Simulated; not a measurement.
# Zn, PBE: a self-consistent calculation at fixed positions

Program: an electronic-structure code (development build), plane waves with its own PAW datasets. The system is an isolated atom, molecule or cluster in a periodic box.

## Input

Lengths are in Å, energies in eV and positions fractional. Keys for the starting density, mixing and convergence are left out.

```yaml
crystal:
  lattice:
    - [8.810332, 0.0, 0.0]
    - [0.0, 7.499962, 0.0]
    - [0.0, 0.0, 6.933248]
  atoms:
    - { symbol: Zn, position: [0.64189, 0.071816, 0.008063] }
kpoints:
  mp_grid: { grid: [1, 1, 1], shift: [0.0, 0.0, 0.0] }
magnetization:
  spin_polarized: false
scf:
  occupations: { method: fermi_dirac }
  lower_state_search: "off"
hamiltonian:
  pseudopotentials: { kind: paw }
  xc: pbe
basis:
  ecutwfc: 420
```

## Result

- Free energy: -3317.9712 eV per cell, -3317.9712 eV per atom (its zero depends on the PAW datasets)
- Energy extrapolated to zero smearing: -3317.9712 eV per cell
- Valence electrons: 12
- k-points at the start of the run: 1
- Spin: not polarised

Electrons near each atom are the smooth valence density's integral over a sphere (radii in Å: Zn 1.40). The spheres may overlap, only waves up to 11 Å⁻¹ are summed, and the values aren't ionic charges.

| Atom | Electrons |
|---|---|
| Zn 1 | 10.82 |

Long-wave Fourier components of the smooth valence density, as its integral over the cell times exp(-iG·r), in electrons:

| h k l | d, Å | Re | Im |
|---|---|---|---|
| 1 0 0 | 8.810 | -7.15 | 8.85 |
| 0 1 0 | 7.500 | 10.0 | -4.87 |
| 0 0 1 | 6.933 | 11.0 | -0.56 |
| 1 1 0 | 5.711 | -2.41 | 10.4 |
| 1 -1 0 | 5.711 | -9.64 | 4.54 |
| 1 0 1 | 5.449 | -6.19 | 8.52 |
| 1 0 -1 | 5.449 | -7.02 | 7.85 |
| 0 1 1 | 5.091 | 9.08 | -4.98 |
| 0 1 -1 | 5.091 | 9.54 | -4.04 |
| 1 1 1 | 4.408 | -1.75 | 9.78 |
| 1 1 -1 | 4.408 | -2.73 | 9.56 |
| 1 -1 1 | 4.408 | -8.76 | 4.68 |
| 1 -1 -1 | 4.408 | -9.19 | 3.78 |
| 2 0 0 | 4.405 | -2.09 | -9.73 |

This state isn't known to be the ground state.
